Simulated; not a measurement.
# Sr2Cu6P5, PBE: a self-consistent calculation at fixed positions

Program: an electronic-structure code (development build), plane waves with its own PAW datasets. The cell is strained, with displaced atoms. It was generated, and needn't be a real material.

## Input

Lengths are in Å, energies in eV and positions fractional. Keys for the starting density, mixing and convergence are left out.

```yaml
crystal:
  lattice:
    - [0.147273, 4.123332, 0.070447]
    - [4.117082, 0.147273, -0.066669]
    - [2.331799, 1.924366, -11.868903]
  atoms:
    - { symbol: Sr, position: [0.332681, 0.348405, 0.300974] }
    - { symbol: Sr, position: [0.650375, 0.650136, 0.69902] }
    - { symbol: Cu, position: [0.059652, 0.548204, 0.899185] }
    - { symbol: Cu, position: [0.54737, 0.045398, 0.89522] }
    - { symbol: Cu, position: [0.940756, 0.456208, 0.108477] }
    - { symbol: Cu, position: [0.459812, 0.948798, 0.105498] }
    - { symbol: Cu, position: [0.736931, 0.232984, 0.500796] }
    - { symbol: Cu, position: [0.265657, 0.762708, 0.501339] }
    - { symbol: P, position: [0.502689, 0.508478, 0.004047] }
    - { symbol: P, position: [0.115817, 0.112904, 0.78279] }
    - { symbol: P, position: [0.910799, 0.898306, 0.210471] }
    - { symbol: P, position: [0.204989, 0.201424, 0.606617] }
    - { symbol: P, position: [0.824182, 0.809713, 0.393774] }
kpoints:
  mp_grid: { grid: [5, 5, 2], shift: [0.5, 0.0, 0.0] }
magnetization:
  spin_polarized: false
scf:
  occupations: { method: fermi_dirac }
  lower_state_search: "off"
hamiltonian:
  pseudopotentials: { kind: paw }
  xc: pbe
basis:
  ecutwfc: 420
```

## Result

- Free energy: -50623.1685 eV per cell, -3894.0899 eV per atom (its zero depends on the PAW datasets)
- Energy extrapolated to zero smearing: -50623.1185 eV per cell
- Valence electrons: 159
- k-points at the start of the run: 26
- Spin: not polarised

Electrons near each atom are the smooth valence density's integral over a sphere (radii in Å: Sr 1.40, Cu 1.40, P 1.39). The spheres may overlap, only waves up to 11 Å⁻¹ are summed, and the values aren't ionic charges.

| Atom | Electrons |
|---|---|
| Sr 1 | 8.23 |
| Sr 2 | 8.24 |
| Cu 3 | 18.73 |
| Cu 4 | 18.76 |
| Cu 5 | 18.84 |
| Cu 6 | 18.84 |
| Cu 7 | 18.79 |
| Cu 8 | 18.80 |
| P 9 | 4.86 |
| P 10 | 4.93 |
| P 11 | 4.89 |
| P 12 | 4.95 |
| P 13 | 4.85 |

Long-wave Fourier components of the smooth valence density, as its integral over the cell times exp(-iG·r), in electrons:

| h k l | d, Å | Re | Im |
|---|---|---|---|
| 0 0 1 | 11.860 | 15.2 | -0.59 |
| 0 0 2 | 5.930 | 38.8 | -1.43 |
| 1 0 0 | 4.078 | -6.93 | -0.22 |
| 0 1 1 | 4.071 | -6.83 | 1.68 |
| 1 0 1 | 4.028 | -0.61 | -0.82 |
| 0 1 0 | 4.024 | -0.89 | 0.94 |
| 0 0 3 | 3.953 | -46.1 | 1.20 |
| 1 0 -1 | 3.705 | 2.40 | 1.96 |
| 0 1 2 | 3.698 | 5.26 | 1.72 |
| 1 0 2 | 3.596 | 1.60 | 0.80 |
| 0 1 -1 | 3.594 | -1.33 | 0.50 |
| 1 0 -2 | 3.166 | -7.93 | -0.15 |
| 0 1 3 | 3.160 | -4.80 | -0.32 |
| 0 1 -2 | 3.053 | 0.14 | 0.24 |

This state isn't known to be the ground state.
